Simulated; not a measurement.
# Pt4Yb2, r2SCAN: a self-consistent calculation at fixed positions

Program: an electronic-structure code (development build), plane waves with its own PAW datasets. The cell matches entry 1523876 of the Crystallography Open Database, at 0.928 times its volume per atom.

## Input

Lengths are in Å, energies in eV and positions fractional. Keys for the starting density, mixing and convergence are left out.

```yaml
crystal:
  lattice:
    - [0.0, 3.680026, 3.680026]
    - [3.680026, 0.0, 3.680026]
    - [3.680026, 3.680026, 0.0]
  atoms:
    - { symbol: Pt, position: [0.625, 0.625, 0.625] }
    - { symbol: Pt, position: [0.125, 0.625, 0.625] }
    - { symbol: Pt, position: [0.625, 0.625, 0.125] }
    - { symbol: Pt, position: [0.625, 0.125, 0.625] }
    - { symbol: Yb, position: [0.0, 0.0, 0.0] }
    - { symbol: Yb, position: [0.25, 0.25, 0.25] }
kpoints:
  mp_grid: { grid: [4, 4, 4], shift: [0.0, 0.0, 0.0] }
magnetization:
  spin_polarized: false
scf:
  occupations: { method: gaussian, width: 0.1929 }
  lower_state_search: standard
hamiltonian:
  pseudopotentials: { kind: paw }
  xc: r2scan
basis:
  ecutwfc: 500
```

## Result

- Free energy: -77765.0741 eV per cell, -12960.8457 eV per atom (its zero depends on the PAW datasets)
- Energy extrapolated to zero smearing: -77765.0020 eV per cell
- Valence electrons: 120
- k-points at the start of the run: 8
- Spin: not polarised

Electrons near each atom are the smooth valence density's integral over a sphere (radii in Å: Pt 1.40, Yb 1.40). The spheres may overlap, only waves up to 11 Å⁻¹ are summed, and the values aren't ionic charges.

| Atom | Electrons |
|---|---|
| Pt 1 | 17.43 |
| Pt 2 | 17.43 |
| Pt 3 | 17.43 |
| Pt 4 | 17.43 |
| Yb 5 | 22.21 |
| Yb 6 | 22.21 |

Long-wave Fourier components of the smooth valence density, as its integral over the cell times exp(-iG·r), in electrons:

| h k l | d, Å | Re | Im |
|---|---|---|---|
| 0 0 1 | 4.249 | -0.22 | 0.22 |
| 0 1 0 | 4.249 | -0.22 | 0.22 |
| 1 0 0 | 4.249 | -0.22 | 0.22 |
| 1 1 1 | 4.249 | -0.22 | -0.22 |
| 0 1 -1 | 2.602 | 29.8 | 0.00 |
| 1 0 -1 | 2.602 | 29.8 | 0.00 |
| 1 1 2 | 2.602 | 29.8 | 0.00 |
| 1 -1 0 | 2.602 | 29.8 | 0.00 |
| 1 2 1 | 2.602 | 29.8 | 0.00 |
| 2 1 1 | 2.602 | 29.8 | 0.00 |
| 0 1 2 | 2.219 | 23.9 | 23.9 |
| 0 2 1 | 2.219 | 23.9 | 23.9 |
| 1 0 2 | 2.219 | 23.9 | 23.9 |
| 1 1 -1 | 2.219 | 23.9 | -23.9 |

This state isn't known to be the ground state.
